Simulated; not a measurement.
# S8Cu4, PBE: a self-consistent calculation at fixed positions

Program: an electronic-structure code (development build), plane waves with its own PAW datasets. The cell is a known structure type with other elements put in, then strained and with its atoms displaced. It was generated, and needn't be a real material.

## Input

Lengths are in Å, energies in eV and positions fractional. Keys for the starting density, mixing and convergence are left out.

```yaml
crystal:
  lattice:
    - [5.474046, -0.119738, 0.133053]
    - [-0.121515, 5.630788, 0.076622]
    - [0.183521, 0.10414, 7.344149]
  atoms:
    - { symbol: S, position: [0.119871, 0.109391, 0.435665] }
    - { symbol: S, position: [0.4042, 0.893268, 0.934385] }
    - { symbol: S, position: [0.62663, 0.393474, 0.594444] }
    - { symbol: S, position: [0.885223, 0.616205, 0.0671] }
    - { symbol: S, position: [0.890262, 0.896745, 0.582217] }
    - { symbol: S, position: [0.615967, 0.117151, 0.052148] }
    - { symbol: S, position: [0.389593, 0.612244, 0.4321] }
    - { symbol: S, position: [0.118994, 0.380009, 0.929226] }
    - { symbol: Cu, position: [0.988411, 0.99592, 0.997185] }
    - { symbol: Cu, position: [0.508941, 0.022245, 0.516698] }
    - { symbol: Cu, position: [0.496743, 0.504934, 0.999442] }
    - { symbol: Cu, position: [0.99701, 0.499746, 0.494856] }
kpoints:
  mp_grid: { grid: [4, 3, 3], shift: [0.5, 0.0, 0.5] }
magnetization:
  spin_polarized: false
scf:
  occupations: { method: fermi_dirac }
  lower_state_search: "off"
hamiltonian:
  pseudopotentials: { kind: paw }
  xc: pbe
basis:
  ecutwfc: 420
```

## Result

- Free energy: -33717.3247 eV per cell, -2809.7771 eV per atom (its zero depends on the PAW datasets)
- Energy extrapolated to zero smearing: -33717.1920 eV per cell
- Valence electrons: 124
- k-points at the start of the run: 18
- Spin: not polarised

Electrons near each atom are the smooth valence density's integral over a sphere (radii in Å: S 1.32, Cu 1.40). The spheres may overlap, only waves up to 11 Å⁻¹ are summed, and the values aren't ionic charges.

| Atom | Electrons |
|---|---|
| S 1 | 5.55 |
| S 2 | 5.61 |
| S 3 | 5.41 |
| S 4 | 5.43 |
| S 5 | 5.55 |
| S 6 | 5.66 |
| S 7 | 5.32 |
| S 8 | 5.42 |
| Cu 9 | 18.79 |
| Cu 10 | 18.61 |
| Cu 11 | 18.73 |
| Cu 12 | 18.72 |

Long-wave Fourier components of the smooth valence density, as its integral over the cell times exp(-iG·r), in electrons:

| h k l | d, Å | Re | Im |
|---|---|---|---|
| 0 0 1 | 7.335 | 0.87 | 3.47 |
| 0 1 0 | 5.625 | 0.15 | -1.79 |
| 1 0 0 | 5.465 | -0.28 | 2.69 |
| 0 1 1 | 4.528 | 1.26 | 5.53 |
| 1 0 1 | 4.492 | -1.96 | -1.97 |
| 0 1 -1 | 4.402 | -0.58 | 0.27 |
| 1 0 -1 | 4.281 | 0.22 | 2.54 |
| 1 -1 0 | 4.010 | 0.35 | 0.11 |
| 1 1 0 | 3.835 | 0.05 | 3.76 |
| 0 0 2 | 3.668 | 79.2 | -2.13 |
| 1 -1 1 | 3.542 | 49.0 | 2.36 |
| 1 -1 -1 | 3.495 | 48.4 | 3.79 |
| 1 1 1 | 3.479 | 47.0 | -0.98 |
| 1 1 -1 | 3.324 | 48.1 | -0.08 |

This state isn't known to be the ground state.
